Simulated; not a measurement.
# Rb2Cl6V2, a composed functional: a self-consistent calculation at fixed positions

Program: an electronic-structure code (development build), plane waves with its own PAW datasets. The cell is disordered. It was generated, and needn't be a real material.

## Input

Lengths are in Å, energies in eV and positions fractional. Keys for the starting density, mixing and convergence are left out.

```yaml
crystal:
  lattice:
    - [4.849854, 0.462475, -0.710694]
    - [0.354873, 6.814625, -0.465974]
    - [1.518617, 0.398776, 7.933206]
  atoms:
    - { symbol: Rb, position: [0.218249, 0.14324, 0.388607] }
    - { symbol: Rb, position: [0.561677, 0.57508, 0.587389] }
    - { symbol: Cl, position: [0.423125, 0.683628, 0.168258] }
    - { symbol: Cl, position: [0.492068, 0.336502, 0.070051] }
    - { symbol: Cl, position: [0.970556, 0.16724, 0.027496] }
    - { symbol: Cl, position: [0.78582, 0.84682, 0.299018] }
    - { symbol: Cl, position: [0.340233, 0.164596, 0.80841] }
    - { symbol: Cl, position: [0.58372, 0.972916, 0.038514] }
    - { symbol: V, position: [0.906911, 0.951603, 0.742816] }
    - { symbol: V, position: [0.044352, 0.539749, 0.909439] }
kpoints:
  mp_grid: { grid: [4, 3, 3], shift: [0.0, 0.0, 0.5] }
magnetization:
  spin_polarized: false
scf:
  occupations: { method: fermi_dirac }
  lower_state_search: "off"
hamiltonian:
  pseudopotentials: { kind: paw }
  xc: { exchange: rpw86, correlation: pbe }
basis:
  ecutwfc: 420
```

## Result

- Free energy: -19041.0642 eV per cell, -1904.1064 eV per atom (its zero depends on the PAW datasets)
- Energy extrapolated to zero smearing: -19040.7534 eV per cell
- Valence electrons: 86
- k-points at the start of the run: 19
- Spin: not polarised

Electrons near each atom are the smooth valence density's integral over a sphere (radii in Å: Rb 1.40, Cl 1.28, V 1.40). The spheres may overlap, only waves up to 11 Å⁻¹ are summed, and the values aren't ionic charges.

| Atom | Electrons |
|---|---|
| Rb 1 | 7.46 |
| Rb 2 | 7.45 |
| Cl 3 | 6.18 |
| Cl 4 | 6.26 |
| Cl 5 | 6.29 |
| Cl 6 | 6.22 |
| Cl 7 | 6.24 |
| Cl 8 | 6.26 |
| V 9 | 11.56 |
| V 10 | 11.50 |

Long-wave Fourier components of the smooth valence density, as its integral over the cell times exp(-iG·r), in electrons:

| h k l | d, Å | Re | Im |
|---|---|---|---|
| 0 0 1 | 8.077 | 18.7 | 6.38 |
| 0 1 0 | 6.757 | 7.98 | 0.01 |
| 0 1 -1 | 5.223 | -4.12 | -5.25 |
| 0 1 1 | 5.143 | -2.05 | -5.42 |
| 1 0 0 | 4.858 | 3.35 | 0.65 |
| 1 1 0 | 4.271 | -5.82 | 7.33 |
| 1 0 1 | 4.258 | 2.57 | 11.5 |
| 1 0 -1 | 4.074 | 5.78 | -13.6 |
| 0 0 2 | 4.038 | -0.71 | 2.98 |
| 1 1 1 | 3.830 | -14.1 | 10.2 |
| 1 1 -1 | 3.724 | 2.91 | 8.74 |
| 1 -1 0 | 3.683 | 16.0 | 6.28 |
| 0 1 -2 | 3.490 | -15.8 | -10.3 |
| 0 1 2 | 3.443 | -8.43 | -7.01 |

This state isn't known to be the ground state.
